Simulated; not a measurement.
# Dy4Sn2P4, a composed functional: a self-consistent calculation at fixed positions

Program: an electronic-structure code (development build), plane waves with its own PAW datasets. The cell is a known structure type with other elements put in, at an estimated volume. It was generated, and needn't be a real material.

## Input

Lengths are in Å, energies in eV and positions fractional. Keys for the starting density, mixing and convergence are left out.

```yaml
crystal:
  lattice:
    - [3.34490343, 0.0, 0.0]
    - [1.67245122, -5.87636984, 0.0]
    - [0.0, 0.0, -11.59450765]
  atoms:
    - { symbol: Dy, position: [0.22403, 0.55194, 0.75] }
    - { symbol: Dy, position: [0.77597, 0.44806, 0.25] }
    - { symbol: Dy, position: [0.0, 0.0, 0.0] }
    - { symbol: Dy, position: [0.0, 0.0, 0.5] }
    - { symbol: Sn, position: [0.47665, 0.0467, 0.75] }
    - { symbol: Sn, position: [0.52335, 0.9533, 0.25] }
    - { symbol: P, position: [0.20138, 0.59724, 0.95605] }
    - { symbol: P, position: [0.79862, 0.40276, 0.45605] }
    - { symbol: P, position: [0.79862, 0.40276, 0.04395] }
    - { symbol: P, position: [0.20138, 0.59724, 0.54395] }
kpoints:
  mp_grid: { grid: [6, 3, 2], shift: [0.5, 0.0, 0.5] }
magnetization:
  spin_polarized: false
scf:
  occupations: { method: methfessel_paxton, width: 0.0432 }
  lower_state_search: "off"
hamiltonian:
  pseudopotentials: { kind: paw }
  xc: { exchange: { rpw86: 0.34, slater: 0.66 }, correlation: lda }
basis:
  ecutwfc: 420
```

## Result

- Free energy: -56945.7636 eV per cell, -5694.5764 eV per atom (its zero depends on the PAW datasets)
- Energy extrapolated to zero smearing: -56945.7586 eV per cell
- Valence electrons: 128
- k-points at the start of the run: 9
- Spin: not polarised

Electrons near each atom are the smooth valence density's integral over a sphere (radii in Å: Dy 1.40, Sn 1.40, P 1.39). The spheres may overlap, only waves up to 11 Å⁻¹ are summed, and the values aren't ionic charges.

| Atom | Electrons |
|---|---|
| Dy 1 | 18.27 |
| Dy 2 | 18.27 |
| Dy 3 | 18.22 |
| Dy 4 | 18.22 |
| Sn 5 | 12.32 |
| Sn 6 | 12.32 |
| P 7 | 4.98 |
| P 8 | 4.98 |
| P 9 | 4.98 |
| P 10 | 4.98 |

Long-wave Fourier components of the smooth valence density, as its integral over the cell times exp(-iG·r), in electrons:

| h k l | d, Å | Re | Im |
|---|---|---|---|
| 0 1 0 | 5.876 | 12.0 | 0.00 |
| 0 0 2 | 5.797 | -10.7 | 0.00 |
| 0 1 1 | 5.242 | -6.45 | 0.00 |
| 0 1 -1 | 5.242 | 6.45 | 0.00 |
| 0 1 2 | 4.127 | 31.6 | 0.00 |
| 0 1 -2 | 4.127 | 31.6 | 0.00 |
| 0 1 3 | 3.229 | -0.15 | 0.00 |
| 0 1 -3 | 3.229 | 0.15 | 0.00 |
| 1 1 0 | 3.217 | 16.5 | 0.00 |
| 1 0 0 | 3.217 | 16.5 | 0.00 |
| 1 1 1 | 3.100 | -30.5 | 0.00 |
| 1 1 -1 | 3.100 | 30.5 | 0.00 |
| 1 0 1 | 3.100 | 30.5 | 0.00 |
| 1 0 -1 | 3.100 | -30.5 | 0.00 |

This state isn't known to be the ground state.
